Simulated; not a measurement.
# RhMn, r2SCAN: a self-consistent calculation at fixed positions

Program: an electronic-structure code (development build), plane waves with its own PAW datasets. The cell is strained, with displaced atoms. It was generated, and needn't be a real material.

## Input

Lengths are in Å, energies in eV and positions fractional. Keys for the starting density, mixing and convergence are left out.

```yaml
crystal:
  lattice:
    - [3.098686, -0.032771, 0.010412]
    - [-0.032771, 3.071588, -0.044131]
    - [0.010412, -0.044131, 3.012833]
  atoms:
    - { symbol: Rh, position: [0.561834, 0.462026, 0.54259], spin: 1.0 }
    - { symbol: Mn, position: [0.023438, 0.969514, 0.04341], spin: 4.5 }
kpoints:
  mp_grid: { grid: [6, 6, 6], shift: [0.0, 0.5, 0.0] }
magnetization:
  spin_polarized: true
scf:
  occupations: { method: fermi_dirac }
hamiltonian:
  pseudopotentials: { kind: paw }
  xc: r2scan
basis:
  ecutwfc: 500
```

## Result

- Free energy: -10320.0672 eV per cell, -5160.0336 eV per atom (its zero depends on the PAW datasets)
- Energy extrapolated to zero smearing: -10320.0397 eV per cell
- Valence electrons: 32
- k-points at the start of the run: 108
- Spin: collinear
- Total spin moment of the cell: about 4.3 μB

Electrons near each atom are the smooth valence density's integral over a sphere (radii in Å: Rh 1.40, Mn 1.40). The spheres may overlap, only waves up to 11 Å⁻¹ are summed, and the values aren't ionic charges. The spin moments are the program's own, from other spheres that don't overlap.

| Atom | Electrons | Spin moment, μB |
|---|---|---|
| Rh 1 | 16.36 | 0.47 |
| Mn 2 | 14.42 | 3.77 |

Long-wave Fourier components of the smooth valence density, as its integral over the cell times exp(-iG·r), in electrons:

| h k l | d, Å | Re | Im |
|---|---|---|---|
| 1 0 0 | 3.098 | 0.24 | 2.64 |
| 0 1 0 | 3.070 | -0.30 | -0.58 |
| 0 0 1 | 3.012 | -0.40 | 0.05 |
| 1 -1 0 | 2.204 | 13.9 | -7.22 |
| 0 1 -1 | 2.182 | 13.9 | 7.30 |
| 1 0 1 | 2.166 | 13.3 | -7.86 |
| 1 1 0 | 2.158 | 15.4 | -0.75 |
| 1 0 -1 | 2.153 | 15.3 | 0.11 |
| 0 1 1 | 2.120 | 15.1 | -0.85 |
| 1 -1 1 | 1.800 | 2.01 | 0.48 |
| 1 1 -1 | 1.768 | 0.90 | 1.41 |
| 1 -1 -1 | 1.758 | 1.53 | 1.43 |
| 1 1 1 | 1.741 | 1.50 | 0.65 |
| 2 0 0 | 1.549 | 8.18 | -4.46 |

This state isn't known to be the ground state.
